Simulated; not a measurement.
# MgGd2H4, PBE +U: a self-consistent calculation at fixed positions

Program: an electronic-structure code (development build), plane waves with its own PAW datasets. The cell is a known structure type with other elements put in, at an estimated volume. It was generated, and needn't be a real material.

## Input

Lengths are in Å, energies in eV and positions fractional. Keys for the starting density, mixing and convergence are left out.

```yaml
crystal:
  lattice:
    - [0.0, 3.86707432, 0.0]
    - [3.86707432, 0.0, 0.0]
    - [1.93353766, 1.93353766, -6.51144268]
  atoms:
    - { symbol: Mg, position: [0.0, 0.0, 0.0] }
    - { symbol: Gd, position: [0.3513, 0.3513, 0.2974] }
    - { symbol: Gd, position: [0.6487, 0.6487, 0.7026] }
    - { symbol: H, position: [0.1472, 0.1472, 0.7056] }
    - { symbol: H, position: [0.8528, 0.8528, 0.2944] }
    - { symbol: H, position: [0.5, 0.0, 0.0] }
    - { symbol: H, position: [0.0, 0.5, 0.0] }
kpoints:
  mp_grid: { grid: [5, 5, 3], shift: [0.0, 0.0, 0.0] }
magnetization:
  spin_polarized: true
scf:
  occupations: { method: fermi_dirac }
hamiltonian:
  pseudopotentials: { kind: paw }
  xc: pbe
  hubbard:
    projectors: atomic
    sites: [{ species: Gd, l: f, u: 3.68, j: 0.58 }]
basis:
  ecutwfc: 420
```

## Result

- Free energy: -20652.5510 eV per cell, -2950.3644 eV per atom (its zero depends on the PAW datasets)
- Energy extrapolated to zero smearing: -20652.4973 eV per cell
- Valence electrons: 50
- k-points at the start of the run: 24
- Spin: collinear
- Total spin moment of the cell: about 15.1 μB

Electrons near each atom are the smooth valence density's integral over a sphere (radii in Å: Mg 1.40, Gd 1.40, H 0.66). The spheres may overlap, only waves up to 11 Å⁻¹ are summed, and the values aren't ionic charges. The spin moments are the program's own, from other spheres that don't overlap.

| Atom | Electrons | Spin moment, μB |
|---|---|---|
| Mg 1 | 9.28 | 0.00 |
| Gd 2 | 15.63 | 7.10 |
| Gd 3 | 15.63 | 7.10 |
| H 4 | 0.61 | -0.02 |
| H 5 | 0.61 | -0.02 |
| H 6 | 0.65 | -0.01 |
| H 7 | 0.65 | -0.01 |

Long-wave Fourier components of the smooth valence density, as its integral over the cell times exp(-iG·r), in electrons:

| h k l | d, Å | Re | Im |
|---|---|---|---|
| 0 0 1 | 6.511 | 1.14 | 0.00 |
| 0 1 0 | 3.707 | -5.76 | 0.00 |
| 1 0 0 | 3.707 | -5.76 | 0.00 |
| 0 1 1 | 3.707 | -5.76 | 0.00 |
| 1 0 1 | 3.707 | -5.76 | 0.00 |
| 0 0 2 | 3.256 | -10.6 | 0.00 |
| 0 1 2 | 2.888 | 24.5 | 0.00 |
| 0 1 -1 | 2.888 | 24.5 | 0.00 |
| 1 0 2 | 2.888 | 24.5 | 0.00 |
| 1 0 -1 | 2.888 | 24.5 | 0.00 |
| 1 1 1 | 2.734 | 25.7 | 0.00 |
| 1 -1 0 | 2.734 | 25.7 | 0.00 |
| 1 1 0 | 2.521 | -0.03 | 0.00 |
| 1 1 2 | 2.521 | -0.03 | 0.00 |

This state isn't known to be the ground state.
